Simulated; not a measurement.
# Rb3F6Tl, PBE: a self-consistent calculation at fixed positions

Program: an electronic-structure code (development build), plane waves with its own PAW datasets. The cell is strained, with displaced atoms. It was generated, and needn't be a real material.

## Input

Lengths are in Å, energies in eV and positions fractional. Keys for the starting density, mixing and convergence are left out.

```yaml
crystal:
  lattice:
    - [0.006689, 6.636034, 0.000175]
    - [6.640633, 0.006689, 0.000528]
    - [3.32328, 3.321235, -4.797571]
  atoms:
    - { symbol: Rb, position: [0.500669, 0.48168, 0.002153] }
    - { symbol: F, position: [0.213289, 0.18585, 0.605005] }
    - { symbol: F, position: [0.765591, 0.794837, 0.431985] }
    - { symbol: Rb, position: [0.743033, 0.240087, 0.50312] }
    - { symbol: Rb, position: [0.261284, 0.751878, 0.490129] }
    - { symbol: F, position: [0.007264, 0.269479, 0.003725] }
    - { symbol: F, position: [0.276037, 0.017007, 0.004184] }
    - { symbol: F, position: [0.981424, 0.703589, 0.012339] }
    - { symbol: F, position: [0.705031, 0.005559, 0.983511] }
    - { symbol: Tl, position: [0.999915, 0.007467, 0.991418] }
kpoints:
  mp_grid: { grid: [4, 4, 4], shift: [0.0, 0.0, 0.5] }
magnetization:
  spin_polarized: false
scf:
  occupations: { method: fermi_dirac, width: 0.1037 }
  lower_state_search: "off"
hamiltonian:
  pseudopotentials: { kind: paw }
  xc: pbe
basis:
  ecutwfc: 420
```

## Result

- Free energy: -26098.2272 eV per cell, -2609.8227 eV per atom (its zero depends on the PAW datasets)
- Energy extrapolated to zero smearing: -26098.2272 eV per cell
- Valence electrons: 82
- k-points at the start of the run: 32
- Spin: not polarised

Electrons near each atom are the smooth valence density's integral over a sphere (radii in Å: Rb 1.40, F 0.96, Tl 1.40). The spheres may overlap, only waves up to 11 Å⁻¹ are summed, and the values aren't ionic charges.

| Atom | Electrons |
|---|---|
| Rb 1 | 7.43 |
| F 2 | 6.82 |
| F 3 | 6.71 |
| Rb 4 | 7.47 |
| Rb 5 | 7.46 |
| F 6 | 6.88 |
| F 7 | 6.82 |
| F 8 | 6.76 |
| F 9 | 6.76 |
| Tl 10 | 12.86 |

Long-wave Fourier components of the smooth valence density, as its integral over the cell times exp(-iG·r), in electrons:

| h k l | d, Å | Re | Im |
|---|---|---|---|
| 0 1 0 | 5.461 | 19.1 | -2.09 |
| 0 1 1 | 5.460 | 17.2 | -1.28 |
| 1 0 0 | 5.458 | 15.2 | 0.56 |
| 1 0 1 | 5.458 | 18.2 | -0.19 |
| 0 0 1 | 4.798 | 18.3 | 1.28 |
| 1 1 1 | 4.699 | 8.68 | 0.10 |
| 1 -1 0 | 4.689 | 11.9 | 0.01 |
| 1 1 0 | 3.357 | 5.27 | -1.33 |
| 1 1 2 | 3.357 | 4.86 | 2.07 |
| 1 -1 1 | 3.354 | 8.30 | 0.59 |
| 1 -1 -1 | 3.353 | 8.32 | -2.57 |
| 0 2 1 | 3.320 | 34.1 | -1.01 |
| 2 0 1 | 3.318 | 34.7 | -0.88 |
| 0 1 -1 | 2.882 | 2.07 | -4.17 |

This state isn't known to be the ground state.
